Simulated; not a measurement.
# CeGa2Cr2C, PBE: a self-consistent calculation at fixed positions

Program: an electronic-structure code (development build), plane waves with its own PAW datasets. The cell is a known structure type with other elements put in, at an estimated volume. It was generated, and needn't be a real material.

## Input

Lengths are in Å, energies in eV and positions fractional. Keys for the starting density, mixing and convergence are left out.

```yaml
crystal:
  lattice:
    - [4.087405, 0.0, 0.0]
    - [0.0, 4.087405, 0.0]
    - [0.0, 0.0, 5.383685]
  atoms:
    - { symbol: Ce, position: [0.0, 0.0, 0.0] }
    - { symbol: Ga, position: [0.5, 0.5, 0.224] }
    - { symbol: Ga, position: [0.5, 0.5, 0.776] }
    - { symbol: Cr, position: [0.0, 0.5, 0.5] }
    - { symbol: Cr, position: [0.5, 0.0, 0.5] }
    - { symbol: C, position: [0.0, 0.0, 0.5] }
kpoints:
  mp_grid: { grid: [5, 5, 4], shift: [0.0, 0.0, 0.0] }
magnetization:
  spin_polarized: false
scf:
  occupations: { method: cold, width: 0.1634 }
  lower_state_search: "off"
hamiltonian:
  pseudopotentials: { kind: paw }
  xc: pbe
basis:
  ecutwfc: 420
```

## Result

- Free energy: -21149.7068 eV per cell, -3524.9511 eV per atom (its zero depends on the PAW datasets)
- Energy extrapolated to zero smearing: -21149.7085 eV per cell
- Valence electrons: 70
- k-points at the start of the run: 18
- Spin: not polarised

Electrons near each atom are the smooth valence density's integral over a sphere (radii in Å: Ce 1.40, Ga 1.40, Cr 1.40, C 1.06). The spheres may overlap, only waves up to 11 Å⁻¹ are summed, and the values aren't ionic charges.

| Atom | Electrons |
|---|---|
| Ce 1 | 9.43 |
| Ga 2 | 12.41 |
| Ga 3 | 12.41 |
| Cr 4 | 13.81 |
| Cr 5 | 13.81 |
| C 6 | 3.82 |

Long-wave Fourier components of the smooth valence density, as its integral over the cell times exp(-iG·r), in electrons:

| h k l | d, Å | Re | Im |
|---|---|---|---|
| 0 0 1 | 5.384 | -15.4 | 0.00 |
| 0 1 0 | 4.087 | -11.1 | 0.00 |
| 1 0 0 | 4.087 | -11.1 | 0.00 |
| 0 1 1 | 3.256 | -0.45 | 0.00 |
| 0 1 -1 | 3.256 | -0.45 | 0.00 |
| 1 0 1 | 3.256 | -0.45 | 0.00 |
| 1 0 -1 | 3.256 | -0.45 | 0.00 |
| 1 1 0 | 2.890 | 6.00 | 0.00 |
| 1 -1 0 | 2.890 | 6.00 | 0.00 |
| 0 0 2 | 2.692 | 6.77 | 0.00 |
| 1 1 1 | 2.546 | 20.6 | 0.00 |
| 1 1 -1 | 2.546 | 20.6 | 0.00 |
| 1 -1 1 | 2.546 | 20.6 | 0.00 |
| 1 -1 -1 | 2.546 | 20.6 | 0.00 |

This state isn't known to be the ground state.
